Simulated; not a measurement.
# HoSn3, a composed functional: a self-consistent calculation at fixed positions

Program: an electronic-structure code (development build), plane waves with its own PAW datasets. The cell is a slab in vacuum. It was generated, and needn't be a real material.

## Input

Lengths are in Å, energies in eV and positions fractional. Keys for the starting density, mixing and convergence are left out.

```yaml
crystal:
  lattice:
    - [4.596226, 0.0, 0.0]
    - [0.002046, 4.599459, 0.0]
    - [0.0, 0.0, 15.308677]
  symmetry: { detect: false, time_reversal: true }
  atoms:
    - { symbol: Ho, position: [0.913149, 0.00499, 0.060035], spin: 4.0 }
    - { symbol: Sn, position: [0.532181, 0.011009, 0.206834] }
    - { symbol: Sn, position: [0.044358, 0.547754, 0.217122] }
    - { symbol: Sn, position: [0.471382, 0.450215, 0.080754] }
kpoints:
  mp_grid: { grid: [4, 4, 1], shift: [0.5, 0.0, 0.0] }
magnetization:
  spin_polarized: true
scf:
  occupations: { method: fermi_dirac }
  lower_state_search: standard
hamiltonian:
  pseudopotentials: { kind: paw }
  xc:
    exchange: { pbe: { weight: 1.0, kappa: 1.184, mu: 0.1098 } }
    correlation: { pbesol: 1.0 }
basis:
  ecutwfc: 420
```

## Result

- Free energy: -29007.5110 eV per cell, -7251.8777 eV per atom (its zero depends on the PAW datasets)
- Energy extrapolated to zero smearing: -29007.4186 eV per cell
- Valence electrons: 63
- k-points at the start of the run: 8
- Spin: collinear
- Total spin moment of the cell: about 3.5 μB

Electrons near each atom are the smooth valence density's integral over a sphere (radii in Å: Ho 1.40, Sn 1.40). The spheres may overlap, only waves up to 11 Å⁻¹ are summed, and the values aren't ionic charges. The spin moments are the program's own, from other spheres that don't overlap.

| Atom | Electrons | Spin moment, μB |
|---|---|---|
| Ho 1 | 18.93 | 3.41 |
| Sn 2 | 12.29 | 0.00 |
| Sn 3 | 12.18 | 0.00 |
| Sn 4 | 12.38 | 0.00 |

Long-wave Fourier components of the smooth valence density, as its integral over the cell times exp(-iG·r), in electrons:

| h k l | d, Å | Re | Im |
|---|---|---|---|
| 0 0 1 | 15.309 | 37.4 | -40.8 |
| 0 0 2 | 7.654 | -1.74 | -35.6 |
| 0 0 3 | 5.103 | -6.78 | -10.4 |
| 0 1 0 | 4.599 | 6.90 | -1.47 |
| 1 0 0 | 4.596 | 3.41 | 5.99 |
| 0 1 1 | 4.405 | 7.77 | -4.52 |
| 0 1 -1 | 4.405 | 6.62 | -1.33 |
| 1 0 1 | 4.402 | 4.72 | 6.14 |
| 1 0 -1 | 4.402 | 1.73 | 6.49 |
| 0 1 2 | 3.942 | 4.40 | -8.31 |
| 0 1 -2 | 3.942 | 8.61 | 0.06 |
| 1 0 2 | 3.940 | 8.26 | 5.99 |
| 1 0 -2 | 3.940 | -0.05 | 5.63 |
| 0 0 4 | 3.827 | 7.66 | -8.76 |

This state isn't known to be the ground state. An open f shell has many self-consistent states, and a run often ends in a higher one.
